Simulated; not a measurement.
# Se4SnCu2Zn, a composed functional: a self-consistent calculation at fixed positions

Program: an electronic-structure code (development build), plane waves with its own PAW datasets. The cell is a crystal's, with a point defect. It was generated, and needn't be a real material.

## Input

Lengths are in Å, energies in eV and positions fractional. Keys for the starting density, mixing and convergence are left out.

```yaml
crystal:
  lattice:
    - [-0.013648, 5.743438, -0.140016]
    - [5.734234, -0.013648, -0.030517]
    - [2.890706, 3.004435, -5.804408]
  atoms:
    - { symbol: Se, position: [0.520323, 0.517584, 0.982615] }
    - { symbol: Se, position: [0.618211, 0.611413, 0.274391] }
    - { symbol: Se, position: [0.376474, 0.878156, 0.738392] }
    - { symbol: Sn, position: [0.087511, 0.08792, 0.258098] }
    - { symbol: Se, position: [0.893413, 0.378866, 0.744222] }
    - { symbol: Cu, position: [0.758211, 0.230322, 0.515413] }
    - { symbol: Cu, position: [0.250795, 0.744376, 0.509603] }
    - { symbol: Zn, position: [0.022953, 0.982226, 0.01738] }
kpoints:
  mp_grid: { grid: [4, 4, 3], shift: [0.5, 0.0, 0.0] }
magnetization:
  spin_polarized: false
scf:
  occupations: { method: fermi_dirac, width: 0.0508 }
  lower_state_search: "off"
hamiltonian:
  pseudopotentials: { kind: paw }
  xc: { exchange: rpw86, correlation: pbe }
basis:
  ecutwfc: 420
```

## Result

- Free energy: -44738.4062 eV per cell, -5592.3008 eV per atom (its zero depends on the PAW datasets)
- Energy extrapolated to zero smearing: -44738.3899 eV per cell
- Valence electrons: 128
- k-points at the start of the run: 24
- Spin: not polarised

Electrons near each atom are the smooth valence density's integral over a sphere (radii in Å: Se 1.40, Sn 1.40, Cu 1.40, Zn 1.40). The spheres may overlap, only waves up to 11 Å⁻¹ are summed, and the values aren't ionic charges.

| Atom | Electrons |
|---|---|
| Se 1 | 14.91 |
| Se 2 | 14.99 |
| Se 3 | 15.08 |
| Sn 4 | 12.48 |
| Se 5 | 15.02 |
| Cu 6 | 18.57 |
| Cu 7 | 18.62 |
| Zn 8 | 11.57 |

Long-wave Fourier components of the smooth valence density, as its integral over the cell times exp(-iG·r), in electrons:

| h k l | d, Å | Re | Im |
|---|---|---|---|
| 0 0 1 | 5.714 | -14.6 | 5.65 |
| 1 0 1 | 5.231 | 0.73 | -1.52 |
| 0 1 1 | 5.147 | -0.61 | -0.57 |
| 0 1 0 | 5.103 | -2.70 | 5.76 |
| 1 0 0 | 5.031 | -2.03 | 2.55 |
| 1 -1 0 | 4.066 | -12.9 | 1.34 |
| 1 1 1 | 4.046 | -7.09 | -6.63 |
| 1 1 2 | 3.369 | 48.9 | 37.2 |
| 1 -1 1 | 3.356 | 47.4 | -51.2 |
| 1 -1 -1 | 3.272 | 50.6 | 39.3 |
| 1 0 2 | 3.247 | -3.96 | -7.79 |
| 1 1 0 | 3.238 | 53.2 | -43.1 |
| 0 1 2 | 3.189 | -2.24 | -7.16 |
| 0 1 -1 | 3.157 | -6.22 | 1.72 |

This state isn't known to be the ground state.
